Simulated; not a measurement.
# TeYb, revPBE: a self-consistent calculation at fixed positions

Program: an electronic-structure code (development build), plane waves with its own PAW datasets. The cell is a slab in vacuum. It was generated, and needn't be a real material.

## Input

Lengths are in Å, energies in eV and positions fractional. Keys for the starting density, mixing and convergence are left out.

```yaml
crystal:
  lattice:
    - [4.510817, 0.0, 0.0]
    - [-0.060967, 6.361382, 0.0]
    - [0.0, 0.0, 17.17908036]
  atoms:
    - { symbol: Te, position: [0.739267, 0.22596, 0.50521216] }
    - { symbol: Yb, position: [0.773301, 0.735667, 0.49478784] }
kpoints:
  mp_grid: { grid: [4, 3, 1], shift: [0.5, 0.5, 0.0] }
magnetization:
  spin_polarized: true
scf:
  occupations: { method: fermi_dirac }
hamiltonian:
  pseudopotentials: { kind: paw }
  xc: revpbe
efield:
  axis: 3
  dipole_correction: true
  amplitude: -0.186
basis:
  ecutwfc: 420
```

## Result

- Free energy: -20790.1074 eV per cell, -10395.0537 eV per atom (its zero depends on the PAW datasets)
- Energy extrapolated to zero smearing: -20790.0606 eV per cell
- Valence electrons: 40
- k-points at the start of the run: 6
- Spin: collinear, with every site's spin moment under 0.01 μB

Electrons near each atom are the smooth valence density's integral over a sphere (radii in Å: Te 1.40, Yb 1.40). The spheres may overlap, only waves up to 11 Å⁻¹ are summed, and the values aren't ionic charges.

| Atom | Electrons |
|---|---|
| Te 1 | 14.03 |
| Yb 2 | 21.90 |

Long-wave Fourier components of the smooth valence density, as the integral over the cell of the density times exp(-iG·r), in electrons:

| h k l | d, Å | Re | Im |
|---|---|---|---|
| 0 0 1 | 17.179 | -39.3 | -0.21 |
| 0 0 2 | 8.589 | 37.3 | 0.44 |
| 0 1 0 | 6.361 | 0.27 | 6.94 |
| 0 1 1 | 5.965 | 0.88 | -6.88 |
| 0 1 -1 | 5.965 | -1.36 | -7.14 |
| 0 0 3 | 5.726 | -34.5 | -0.70 |
| 0 1 2 | 5.112 | -1.98 | 6.94 |
| 0 1 -2 | 5.112 | 2.32 | 7.43 |
| 1 0 0 | 4.511 | 2.00 | 31.8 |
| 1 0 1 | 4.363 | -1.76 | -31.5 |
| 1 0 -1 | 4.363 | -2.21 | -31.3 |
| 0 0 4 | 4.295 | 31.3 | 0.98 |
| 0 1 3 | 4.256 | 2.95 | -7.02 |
| 0 1 -3 | 4.256 | -3.10 | -7.72 |

This state isn't known to be the ground state.
